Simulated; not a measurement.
# Zn2Na2Ge2, PBEsol with spin-orbit coupling: a self-consistent calculation at fixed positions

Program: an electronic-structure code (development build), plane waves with its own PAW datasets. The cell is a known structure type with other elements put in, at an estimated volume. It was generated, and needn't be a real material.

## Input

Lengths are in Å, energies in eV and positions fractional. Keys for the starting density, mixing and convergence are left out.

```yaml
crystal:
  lattice:
    - [4.245576, 0.0, 0.0]
    - [0.0, 4.245576, 0.0]
    - [0.0, 0.0, 7.16202]
  atoms:
    - { symbol: Zn, position: [0.75, 0.25, 0.5] }
    - { symbol: Zn, position: [0.25, 0.75, 0.5] }
    - { symbol: Na, position: [0.25, 0.25, 0.153] }
    - { symbol: Na, position: [0.75, 0.75, 0.847] }
    - { symbol: Ge, position: [0.25, 0.25, 0.721] }
    - { symbol: Ge, position: [0.75, 0.75, 0.279] }
kpoints:
  mp_grid: { grid: [4, 4, 3], shift: [0.5, 0.5, 0.5] }
magnetization:
  noncollinear: true
  spin_orbit: true
scf:
  occupations: { method: gaussian, width: 0.2599 }
hamiltonian:
  pseudopotentials: { kind: paw_fr }
  xc: pbesol
basis:
  ecutwfc: 420
```

## Result

- Free energy: -18021.2603 eV per cell, -3003.5434 eV per atom (its zero depends on the PAW datasets)
- Energy extrapolated to zero smearing: -18021.2027 eV per cell
- Valence electrons: 70
- k-points at the start of the run: 6
- Spin: spinor wavefunctions, with every site's spin moment under 0.01 μB

Electrons near each atom are the smooth valence density's integral over a sphere (radii in Å: Zn 1.40, Na 1.40, Ge 1.40). The spheres may overlap, only waves up to 11 Å⁻¹ are summed, and the values aren't ionic charges.

| Atom | Electrons |
|---|---|
| Zn 1 | 11.29 |
| Zn 2 | 11.29 |
| Na 3 | 8.27 |
| Na 4 | 8.27 |
| Ge 5 | 12.87 |
| Ge 6 | 12.87 |

Long-wave Fourier components of the smooth valence density, as its integral over the cell times exp(-iG·r), in electrons:

| h k l | d, Å | Re | Im |
|---|---|---|---|
| 0 0 1 | 7.162 | -17.4 | 0.00 |
| 0 1 1 | 3.652 | 9.36 | 0.00 |
| 0 1 -1 | 3.652 | -9.36 | 0.00 |
| 1 0 1 | 3.652 | 9.36 | 0.00 |
| 1 0 -1 | 3.652 | -9.36 | 0.00 |
| 0 0 2 | 3.581 | -6.31 | 0.00 |
| 1 1 0 | 3.002 | -15.8 | 0.00 |
| 1 -1 0 | 3.002 | 15.8 | 0.00 |
| 1 1 1 | 2.769 | -20.1 | 0.00 |
| 1 1 -1 | 2.769 | -20.1 | 0.00 |
| 1 -1 1 | 2.769 | 20.1 | 0.00 |
| 1 -1 -1 | 2.769 | 20.1 | 0.00 |
| 0 1 2 | 2.737 | -18.4 | 0.00 |
| 0 1 -2 | 2.737 | 18.4 | 0.00 |

This state isn't known to be the ground state.
